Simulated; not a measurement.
# Ti2O6Y2, r2SCAN: a self-consistent calculation at fixed positions

Program: an electronic-structure code (development build), plane waves with its own PAW datasets. The cell is a known structure type with other elements put in, at an estimated volume. It was generated, and needn't be a real material.

## Input

Lengths are in Å, energies in eV and positions fractional. Keys for the starting density, mixing and convergence are left out.

```yaml
crystal:
  lattice:
    - [0.0, 4.0026892, 4.0026892]
    - [4.0026892, 0.0, 4.0026892]
    - [4.0026892, 4.0026892, 0.0]
  atoms:
    - { symbol: Ti, position: [0.0, 0.0, 0.0], spin: 1.0 }
    - { symbol: Ti, position: [0.5, 0.5, 0.5], spin: 1.0 }
    - { symbol: O, position: [0.75, 0.25, 0.25] }
    - { symbol: O, position: [0.25, 0.75, 0.75] }
    - { symbol: O, position: [0.25, 0.75, 0.25] }
    - { symbol: O, position: [0.75, 0.25, 0.75] }
    - { symbol: O, position: [0.25, 0.25, 0.75] }
    - { symbol: O, position: [0.75, 0.75, 0.25] }
    - { symbol: "Y", position: [0.25, 0.25, 0.25] }
    - { symbol: "Y", position: [0.75, 0.75, 0.75] }
kpoints:
  mp_grid: { grid: [4, 4, 4], shift: [0.0, 0.0, 0.0] }
magnetization:
  spin_polarized: true
scf:
  occupations: { method: fermi_dirac, width: 0.0142 }
hamiltonian:
  pseudopotentials: { kind: paw }
  xc: r2scan
basis:
  ecutwfc: 500
```

## Result

- Free energy: -16155.8163 eV per cell, -1615.5816 eV per atom (its zero depends on the PAW datasets)
- Energy extrapolated to zero smearing: -16155.8156 eV per cell
- Valence electrons: 82
- k-points at the start of the run: 8
- Spin: collinear
- Total spin moment of the cell: about 1.1 μB

Electrons near each atom are the smooth valence density's integral over a sphere (radii in Å: Ti 1.40, O 0.95, Y 1.40). The spheres may overlap, only waves up to 11 Å⁻¹ are summed, and the values aren't ionic charges. The spin moments are the program's own, from other spheres that don't overlap.

| Atom | Electrons | Spin moment, μB |
|---|---|---|
| Ti 1 | 11.77 | 0.35 |
| Ti 2 | 11.77 | 0.35 |
| O 3 | 5.72 | -0.01 |
| O 4 | 5.72 | -0.01 |
| O 5 | 5.72 | -0.01 |
| O 6 | 5.72 | -0.01 |
| O 7 | 5.72 | -0.01 |
| O 8 | 5.72 | -0.01 |
| Y 9 | 8.53 | 0.02 |
| Y 10 | 8.53 | 0.02 |

Long-wave Fourier components of the smooth valence density, as the integral over the cell of the density times exp(-iG·r), in electrons:

| h k l | d, Å | Re | Im |
|---|---|---|---|
| 0 1 1 | 4.003 | 14.4 | 0.00 |
| 1 0 1 | 4.003 | 14.4 | 0.00 |
| 1 1 0 | 4.003 | 14.4 | 0.00 |
| 0 1 -1 | 2.830 | 14.7 | 0.00 |
| 1 0 -1 | 2.830 | 14.7 | 0.00 |
| 1 1 2 | 2.830 | 14.7 | 0.00 |
| 1 2 1 | 2.830 | 14.7 | 0.00 |
| 1 -1 0 | 2.830 | 14.7 | 0.00 |
| 2 1 1 | 2.830 | 14.7 | 0.00 |
| 0 0 2 | 2.311 | -17.8 | 0.00 |
| 0 2 0 | 2.311 | -17.8 | 0.00 |
| 2 0 0 | 2.311 | -17.8 | 0.00 |
| 2 2 2 | 2.311 | -17.8 | 0.00 |
| 0 2 2 | 2.001 | 33.5 | 0.00 |

This state isn't known to be the ground state.
